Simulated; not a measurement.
# F2P2S6, a composed functional: a self-consistent calculation at fixed positions

Program: an electronic-structure code (development build), plane waves with its own PAW datasets. The cell is a known structure type with other elements put in, at an estimated volume, with no exact symmetry. It was generated, and needn't be a real material.

## Input

Lengths are in Å, energies in eV and positions fractional. Keys for the starting density, mixing and convergence are left out.

```yaml
crystal:
  lattice:
    - [5.37657404, 3.51084876, -0.01398675]
    - [5.30268462, -3.39363458, 0.01438211]
    - [3.64659739, 0.06151453, -5.15664336]
  atoms:
    - { symbol: F, position: [0.237872, 0.76343, 0.002041] }
    - { symbol: F, position: [0.753238, 0.253522, 0.99878] }
    - { symbol: P, position: [0.154616, 0.161471, 0.415262] }
    - { symbol: P, position: [0.846172, 0.851338, 0.574121] }
    - { symbol: S, position: [0.783592, 0.227758, 0.488048] }
    - { symbol: S, position: [0.223135, 0.765108, 0.503388] }
    - { symbol: S, position: [0.205835, 0.191636, 0.672652] }
    - { symbol: S, position: [0.80594, 0.793417, 0.331605] }
    - { symbol: S, position: [0.322092, 0.321125, 0.060514] }
    - { symbol: S, position: [0.676502, 0.682189, 0.942435] }
kpoints:
  mp_grid: { grid: [4, 4, 4], shift: [0.5, 0.5, 0.5] }
magnetization:
  spin_polarized: false
scf:
  occupations: { method: fermi_dirac }
  lower_state_search: "off"
hamiltonian:
  pseudopotentials: { kind: paw }
  xc: { exchange: b88, correlation: lda }
basis:
  ecutwfc: 420
```

## Result

- Free energy: -8713.1990 eV per cell, -871.3199 eV per atom (its zero depends on the PAW datasets)
- Energy extrapolated to zero smearing: -8713.0440 eV per cell
- Valence electrons: 60
- k-points at the start of the run: 32
- Spin: not polarised

Electrons near each atom are the smooth valence density's integral over a sphere (radii in Å: F 0.96, P 1.39, S 1.32). The spheres may overlap, only waves up to 11 Å⁻¹ are summed, and the values aren't ionic charges.

| Atom | Electrons |
|---|---|
| F 1 | 6.55 |
| F 2 | 6.55 |
| P 3 | 5.94 |
| P 4 | 5.98 |
| S 5 | 5.56 |
| S 6 | 5.45 |
| S 7 | 5.41 |
| S 8 | 5.47 |
| S 9 | 5.42 |
| S 10 | 5.30 |

Long-wave Fourier components of the smooth valence density, as its integral over the cell times exp(-iG·r), in electrons:

| h k l | d, Å | Re | Im |
|---|---|---|---|
| 1 0 0 | 5.447 | 5.21 | -0.16 |
| 0 1 0 | 5.378 | 4.48 | 0.01 |
| 0 0 1 | 5.157 | 2.20 | -0.51 |
| 1 1 1 | 5.072 | 8.77 | -0.57 |
| 1 0 1 | 4.705 | -6.78 | -0.43 |
| 0 1 1 | 4.614 | -6.72 | 0.20 |
| 1 1 0 | 4.359 | 6.93 | -0.23 |
| 1 -1 0 | 3.451 | -0.76 | -0.94 |
| 0 1 -1 | 3.204 | -6.41 | -0.32 |
| 1 0 -1 | 3.203 | -7.07 | 0.19 |
| 2 1 1 | 3.191 | 7.16 | -0.05 |
| 1 1 2 | 3.157 | 18.7 | 0.03 |
| 1 2 1 | 3.136 | 7.39 | -0.36 |
| 2 0 1 | 2.885 | -3.45 | -1.00 |

This state isn't known to be the ground state.
